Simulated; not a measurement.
# Be8Ba4, PBE: a self-consistent calculation at fixed positions

Program: an electronic-structure code (development build), plane waves with its own PAW datasets. The cell is a known structure type with other elements put in, then strained and with its atoms displaced. It was generated, and needn't be a real material.

## Input

Lengths are in Å, energies in eV and positions fractional. Keys for the starting density, mixing and convergence are left out.

```yaml
crystal:
  lattice:
    - [6.835947, -0.09376, -0.099696]
    - [-0.056147, 4.095462, 0.050914]
    - [-0.119488, 0.101899, 8.383406]
  atoms:
    - { symbol: Be, position: [0.034428, 0.260845, 0.839691] }
    - { symbol: Be, position: [0.467629, 0.74503, 0.341622] }
    - { symbol: Be, position: [0.52734, 0.25079, 0.658441] }
    - { symbol: Be, position: [0.972369, 0.759075, 0.163148] }
    - { symbol: Ba, position: [0.240635, 0.240225, 0.113272] }
    - { symbol: Ba, position: [0.262571, 0.786005, 0.606168] }
    - { symbol: Ba, position: [0.752269, 0.251967, 0.390151] }
    - { symbol: Ba, position: [0.738176, 0.750577, 0.871263] }
    - { symbol: Be, position: [0.143371, 0.264943, 0.424121] }
    - { symbol: Be, position: [0.358114, 0.748579, 0.936492] }
    - { symbol: Be, position: [0.635964, 0.262854, 0.07057] }
    - { symbol: Be, position: [0.852702, 0.761233, 0.571758] }
kpoints:
  mp_grid: { grid: [3, 5, 2], shift: [0.0, 0.0, 0.5] }
magnetization:
  spin_polarized: false
scf:
  occupations: { method: methfessel_paxton, width: 0.0348 }
  lower_state_search: "off"
hamiltonian:
  pseudopotentials: { kind: paw }
  xc: pbe
basis:
  ecutwfc: 420
```

## Result

- Free energy: -24520.4863 eV per cell, -2043.3739 eV per atom (its zero depends on the PAW datasets)
- Energy extrapolated to zero smearing: -24520.4865 eV per cell
- Valence electrons: 56
- k-points at the start of the run: 15
- Spin: not polarised

Electrons near each atom are the smooth valence density's integral over a sphere (radii in Å: Be 1.31, Ba 1.40). The spheres may overlap, only waves up to 11 Å⁻¹ are summed, and the values aren't ionic charges.

| Atom | Electrons |
|---|---|
| Be 1 | 1.44 |
| Be 2 | 1.47 |
| Be 3 | 1.53 |
| Be 4 | 1.44 |
| Ba 5 | 7.66 |
| Ba 6 | 7.64 |
| Ba 7 | 7.65 |
| Ba 8 | 7.63 |
| Be 9 | 1.65 |
| Be 10 | 1.62 |
| Be 11 | 1.56 |
| Be 12 | 1.65 |

Long-wave Fourier components of the smooth valence density, as its integral over the cell times exp(-iG·r), in electrons:

| h k l | d, Å | Re | Im |
|---|---|---|---|
| 0 0 1 | 8.379 | -0.94 | 0.32 |
| 1 0 0 | 6.832 | -0.72 | -0.12 |
| 1 0 -1 | 5.370 | 1.00 | 0.56 |
| 1 0 1 | 5.223 | -0.85 | -1.51 |
| 0 0 2 | 4.189 | 4.02 | 0.11 |
| 0 1 0 | 4.093 | 1.34 | -0.13 |
| 0 1 1 | 3.713 | -11.8 | 0.27 |
| 0 1 -1 | 3.644 | 10.3 | -0.80 |
| 1 0 -2 | 3.617 | 15.4 | -0.98 |
| 1 -1 0 | 3.554 | 0.15 | -0.25 |
| 1 0 2 | 3.527 | -15.2 | -1.15 |
| 1 1 0 | 3.470 | -0.15 | -2.11 |
| 2 0 0 | 3.416 | -14.8 | -0.38 |
| 1 -1 -1 | 3.314 | 10.4 | 0.21 |

This state isn't known to be the ground state.
